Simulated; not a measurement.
# Se4N4C4Ca2, LDA: a self-consistent calculation at fixed positions

Program: an electronic-structure code (development build), plane waves with its own PAW datasets. The cell is a slab in vacuum. It was generated, and needn't be a real material.

## Input

Lengths are in Å, energies in eV and positions fractional. Keys for the starting density, mixing and convergence are left out.

```yaml
crystal:
  lattice:
    - [5.98119, 0.0, 0.0]
    - [-0.035692, -8.167675, 0.0]
    - [0.0, 0.0, 20.37669911]
  atoms:
    - { symbol: Se, position: [0.107526, 0.321087, 0.61994279] }
    - { symbol: Se, position: [0.28709, 0.175243, 0.45651921] }
    - { symbol: Se, position: [0.349159, 0.675284, 0.427278] }
    - { symbol: Se, position: [0.17919, 0.820213, 0.58554981] }
    - { symbol: "N", position: [0.939782, 0.550307, 0.48076186] }
    - { symbol: "N", position: [0.780917, 0.9508, 0.44863201] }
    - { symbol: "N", position: [0.521937, 0.444392, 0.56481099] }
    - { symbol: "N", position: [0.680314, 0.046648, 0.5951159] }
    - { symbol: C, position: [0.11559, 0.600141, 0.45590957] }
    - { symbol: C, position: [0.788679, 0.899785, 0.39303029] }
    - { symbol: C, position: [0.352876, 0.389659, 0.58740492] }
    - { symbol: C, position: [0.28553, 0.100101, 0.38005722] }
    - { symbol: Ca, position: [0.785668, 0.245802, 0.49902244] }
    - { symbol: Ca, position: [0.677785, 0.744471, 0.54594078] }
kpoints:
  mp_grid: { grid: [3, 3, 1], shift: [0.0, 0.5, 0.0] }
magnetization:
  spin_polarized: false
scf:
  occupations: { method: fermi_dirac }
hamiltonian:
  pseudopotentials: { kind: paw }
  xc: lda
basis:
  ecutwfc: 420
```

## Result

- Free energy: -27533.3189 eV per cell, -1966.6656 eV per atom (its zero depends on the PAW datasets)
- Energy extrapolated to zero smearing: -27533.0967 eV per cell
- Valence electrons: 120
- k-points at the start of the run: 5
- Spin: not polarised

Electrons near each atom are the smooth valence density's integral over a sphere (radii in Å: Se 1.40, N 1.02, C 1.06, Ca 1.40). The spheres may overlap, only waves up to 11 Å⁻¹ are summed, and the values aren't ionic charges.

| Atom | Electrons |
|---|---|
| Se 1 | 15.34 |
| Se 2 | 15.39 |
| Se 3 | 15.48 |
| Se 4 | 14.61 |
| N 5 | 5.16 |
| N 6 | 5.22 |
| N 7 | 5.25 |
| N 8 | 4.18 |
| C 9 | 4.75 |
| C 10 | 4.25 |
| C 11 | 4.75 |
| C 12 | 3.51 |
| Ca 13 | 8.33 |
| Ca 14 | 8.32 |

Long-wave Fourier components of the smooth valence density, as its integral over the cell times exp(-iG·r), in electrons:

| h k l | d, Å | Re | Im |
|---|---|---|---|
| 0 0 1 | 20.377 | -105 | 8.77 |
| 0 0 2 | 10.188 | 67.3 | -11.5 |
| 0 1 0 | 8.168 | 0.35 | 0.03 |
| 0 1 1 | 7.581 | 5.91 | -5.87 |
| 0 1 -1 | 7.581 | -5.88 | 3.55 |
| 0 0 3 | 6.792 | -22.7 | 5.83 |
| 0 1 2 | 6.373 | -8.11 | 9.35 |
| 0 1 -2 | 6.373 | 6.27 | -3.28 |
| 1 0 0 | 5.981 | 3.22 | -26.1 |
| 1 0 1 | 5.739 | 0.23 | 29.4 |
| 1 0 -1 | 5.739 | -2.84 | 11.8 |
| 0 1 3 | 5.222 | 4.27 | -6.48 |
| 0 1 -3 | 5.222 | -0.41 | 1.63 |
| 1 0 2 | 5.158 | -2.97 | -19.5 |

This state isn't known to be the ground state.
